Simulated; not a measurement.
# Pd4Ge4, a composed functional: a self-consistent calculation at fixed positions

Program: an electronic-structure code (development build), plane waves with its own PAW datasets. The cell matches entry 9008936 of the Crystallography Open Database, at 0.982 times its volume per atom.

## Input

Lengths are in Å, energies in eV and positions fractional. Keys for the starting density, mixing and convergence are left out.

```yaml
crystal:
  lattice:
    - [6.22009522, 0.0, 0.0]
    - [0.0, 5.74606016, 0.0]
    - [0.0, 0.0, 3.45936275]
  atoms:
    - { symbol: Pd, position: [0.166, 0.005, 0.25] }
    - { symbol: Pd, position: [0.834, 0.995, 0.75] }
    - { symbol: Pd, position: [0.666, 0.495, 0.75] }
    - { symbol: Pd, position: [0.334, 0.505, 0.25] }
    - { symbol: Ge, position: [0.575, 0.19, 0.25] }
    - { symbol: Ge, position: [0.425, 0.81, 0.75] }
    - { symbol: Ge, position: [0.075, 0.31, 0.75] }
    - { symbol: Ge, position: [0.925, 0.69, 0.25] }
kpoints:
  mp_grid: { grid: [3, 3, 5], shift: [0.0, 0.0, 0.0] }
magnetization:
  spin_polarized: false
scf:
  occupations: { method: fermi_dirac, width: 0.0787 }
  lower_state_search: "off"
hamiltonian:
  pseudopotentials: { kind: paw }
  xc:
    exchange: { pbe: { weight: 1.0, kappa: 0.942, mu: 0.1306 } }
    correlation: pbe
basis:
  ecutwfc: 420
```

## Result

- Free energy: -44629.2275 eV per cell, -5578.6534 eV per atom (its zero depends on the PAW datasets)
- Energy extrapolated to zero smearing: -44629.2159 eV per cell
- Valence electrons: 128
- k-points at the start of the run: 12
- Spin: not polarised

Electrons near each atom are the smooth valence density's integral over a sphere (radii in Å: Pd 1.40, Ge 1.40). The spheres may overlap, only waves up to 11 Å⁻¹ are summed, and the values aren't ionic charges.

| Atom | Electrons |
|---|---|
| Pd 1 | 17.65 |
| Pd 2 | 17.65 |
| Pd 3 | 17.65 |
| Pd 4 | 17.65 |
| Ge 5 | 13.14 |
| Ge 6 | 13.14 |
| Ge 7 | 13.14 |
| Ge 8 | 13.14 |

Long-wave Fourier components of the smooth valence density, as its integral over the cell times exp(-iG·r), in electrons:

| h k l | d, Å | Re | Im |
|---|---|---|---|
| 1 1 0 | 4.221 | 14.0 | 0.00 |
| 1 -1 0 | 4.221 | 14.0 | 0.00 |
| 2 0 0 | 3.110 | -0.42 | 0.00 |
| 1 0 1 | 3.023 | -22.8 | 0.00 |
| 1 0 -1 | 3.023 | 22.8 | 0.00 |
| 0 2 0 | 2.873 | 17.4 | 0.00 |
| 2 1 0 | 2.735 | -28.5 | 0.00 |
| 2 -1 0 | 2.735 | 28.5 | 0.00 |
| 1 1 1 | 2.675 | 29.1 | 0.00 |
| 1 1 -1 | 2.675 | -29.1 | 0.00 |
| 1 -1 1 | 2.675 | -29.1 | 0.00 |
| 1 -1 -1 | 2.675 | 29.1 | 0.00 |
| 1 2 0 | 2.608 | 8.78 | 0.00 |
| 1 -2 0 | 2.608 | -8.78 | 0.00 |

This state isn't known to be the ground state.
